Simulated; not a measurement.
# Rh4Tm2, r2SCAN: a self-consistent calculation at fixed positions

Program: an electronic-structure code (development build), plane waves with its own PAW datasets. The cell is a known structure type with other elements put in, at an estimated volume. It was generated, and needn't be a real material.

## Input

Lengths are in Å, energies in eV and positions fractional. Keys for the starting density, mixing and convergence are left out.

```yaml
crystal:
  lattice:
    - [0.0, 3.697856, 3.697856]
    - [3.697856, 0.0, 3.697856]
    - [3.697856, 3.697856, 0.0]
  atoms:
    - { symbol: Rh, position: [0.625, 0.625, 0.625] }
    - { symbol: Rh, position: [0.125, 0.625, 0.625] }
    - { symbol: Rh, position: [0.625, 0.625, 0.125] }
    - { symbol: Rh, position: [0.625, 0.125, 0.625] }
    - { symbol: Tm, position: [0.0, 0.0, 0.0] }
    - { symbol: Tm, position: [0.25, 0.25, 0.25] }
kpoints:
  mp_grid: { grid: [4, 4, 4], shift: [0.0, 0.0, 0.0] }
magnetization:
  spin_polarized: false
scf:
  occupations: { method: fermi_dirac }
  lower_state_search: standard
hamiltonian:
  pseudopotentials: { kind: paw }
  xc: r2scan
basis:
  ecutwfc: 500
```

## Result

- Free energy: -51508.8296 eV per cell, -8584.8049 eV per atom (its zero depends on the PAW datasets)
- Energy extrapolated to zero smearing: -51508.4451 eV per cell
- Valence electrons: 114
- k-points at the start of the run: 36 (the crystal's symmetry wasn't imposed)
- Spin: not polarised

Electrons near each atom are the smooth valence density's integral over a sphere (radii in Å: Rh 1.40, Tm 1.40). The spheres may overlap, only waves up to 11 Å⁻¹ are summed, and the values aren't ionic charges.

| Atom | Electrons |
|---|---|
| Rh 1 | 16.52 |
| Rh 2 | 16.52 |
| Rh 3 | 16.52 |
| Rh 4 | 16.52 |
| Tm 5 | 20.94 |
| Tm 6 | 20.94 |

Long-wave Fourier components of the smooth valence density, as its integral over the cell times exp(-iG·r), in electrons:

| h k l | d, Å | Re | Im |
|---|---|---|---|
| 0 0 1 | 4.270 | -0.37 | 0.37 |
| 0 1 0 | 4.270 | -0.38 | 0.38 |
| 1 0 0 | 4.270 | -0.37 | 0.37 |
| 1 1 1 | 4.270 | -0.37 | -0.37 |
| 0 1 -1 | 2.615 | 28.8 | 0.00 |
| 1 0 -1 | 2.615 | 28.8 | 0.00 |
| 1 1 2 | 2.615 | 28.8 | 0.00 |
| 1 2 1 | 2.615 | 28.8 | 0.00 |
| 1 -1 0 | 2.615 | 28.8 | 0.00 |
| 2 1 1 | 2.615 | 28.8 | 0.00 |
| 0 1 2 | 2.230 | 23.9 | 23.9 |
| 0 2 1 | 2.230 | 23.9 | 23.9 |
| 1 0 2 | 2.230 | 23.9 | 23.9 |
| 1 1 -1 | 2.230 | 23.9 | -23.9 |

This state isn't known to be the ground state.
